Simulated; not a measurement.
# Cu2O4Ag2, r2SCAN +U: a self-consistent calculation at fixed positions

Program: an electronic-structure code (development build), plane waves with its own PAW datasets. The cell is strained, with displaced atoms. It was generated, and needn't be a real material.

## Input

Lengths are in Å, energies in eV and positions fractional. Keys for the starting density, mixing and convergence are left out.

```yaml
crystal:
  lattice:
    - [1.534809, 2.594999, 0.083117]
    - [-1.486475, 2.567093, 0.132898]
    - [-0.203042, 0.508674, 12.480761]
  atoms:
    - { symbol: Cu, position: [0.86543, 0.05794, 0.994865], spin: 1.0 }
    - { symbol: Cu, position: [0.037248, 0.046338, 0.505214], spin: 1.0 }
    - { symbol: O, position: [0.263541, 0.29407, 0.100014] }
    - { symbol: O, position: [0.567191, 0.749835, 0.584132] }
    - { symbol: O, position: [0.312763, 0.310335, 0.410125] }
    - { symbol: O, position: [0.647215, 0.758572, 0.906427] }
    - { symbol: Ag, position: [0.416902, 0.38134, 0.243622] }
    - { symbol: Ag, position: [0.713365, 0.697344, 0.752885] }
kpoints:
  mp_grid: { grid: [7, 7, 2], shift: [0.5, 0.5, 0.5] }
magnetization:
  spin_polarized: true
scf:
  occupations: { method: fermi_dirac }
hamiltonian:
  pseudopotentials: { kind: paw }
  xc: r2scan
  hubbard:
    projectors: all-electron-ortho-atomic
    sites: [{ species: Cu, l: d, u_eff: 5.14 }]
basis:
  ecutwfc: 500
```

## Result

- Free energy: -30733.2592 eV per cell, -3841.6574 eV per atom (its zero depends on the PAW datasets)
- Energy extrapolated to zero smearing: -30733.2065 eV per cell
- Valence electrons: 100
- k-points at the start of the run: 49
- Spin: collinear
- Total spin moment of the cell: about 3.5 μB

Electrons near each atom are the smooth valence density's integral over a sphere (radii in Å: Cu 1.40, O 0.95, Ag 1.40). The spheres may overlap, only waves up to 11 Å⁻¹ are summed, and the values aren't ionic charges. The spin moments are the program's own, from other spheres that don't overlap.

| Atom | Electrons | Spin moment, μB |
|---|---|---|
| Cu 1 | 18.85 | 0.75 |
| Cu 2 | 19.60 | 0.79 |
| O 3 | 5.60 | 0.46 |
| O 4 | 5.70 | 0.36 |
| O 5 | 5.62 | 0.50 |
| O 6 | 5.71 | 0.33 |
| Ag 7 | 18.21 | 0.10 |
| Ag 8 | 18.21 | 0.04 |

Long-wave Fourier components of the smooth valence density, as the integral over the cell of the density times exp(-iG·r), in electrons:

| h k l | d, Å | Re | Im |
|---|---|---|---|
| 0 0 1 | 12.443 | 0.68 | 0.84 |
| 0 0 2 | 6.222 | 10.2 | -0.73 |
| 0 0 3 | 4.148 | -4.49 | 3.27 |
| 0 0 4 | 3.111 | 42.5 | 1.29 |
| 1 0 0 | 2.628 | 1.72 | 9.50 |
| 0 1 0 | 2.582 | 11.2 | -5.15 |
| 1 0 1 | 2.578 | -25.9 | 19.8 |
| 1 1 0 | 2.574 | 5.90 | 2.53 |
| 1 0 -1 | 2.565 | 20.9 | 8.56 |
| 0 1 1 | 2.564 | -26.2 | 5.75 |
| 1 1 1 | 2.563 | 20.1 | 2.43 |
| 0 1 -1 | 2.493 | 25.2 | -7.82 |
| 0 0 5 | 2.489 | 2.57 | 5.87 |
| 1 1 -1 | 2.480 | -22.7 | 23.5 |

This state isn't known to be the ground state.
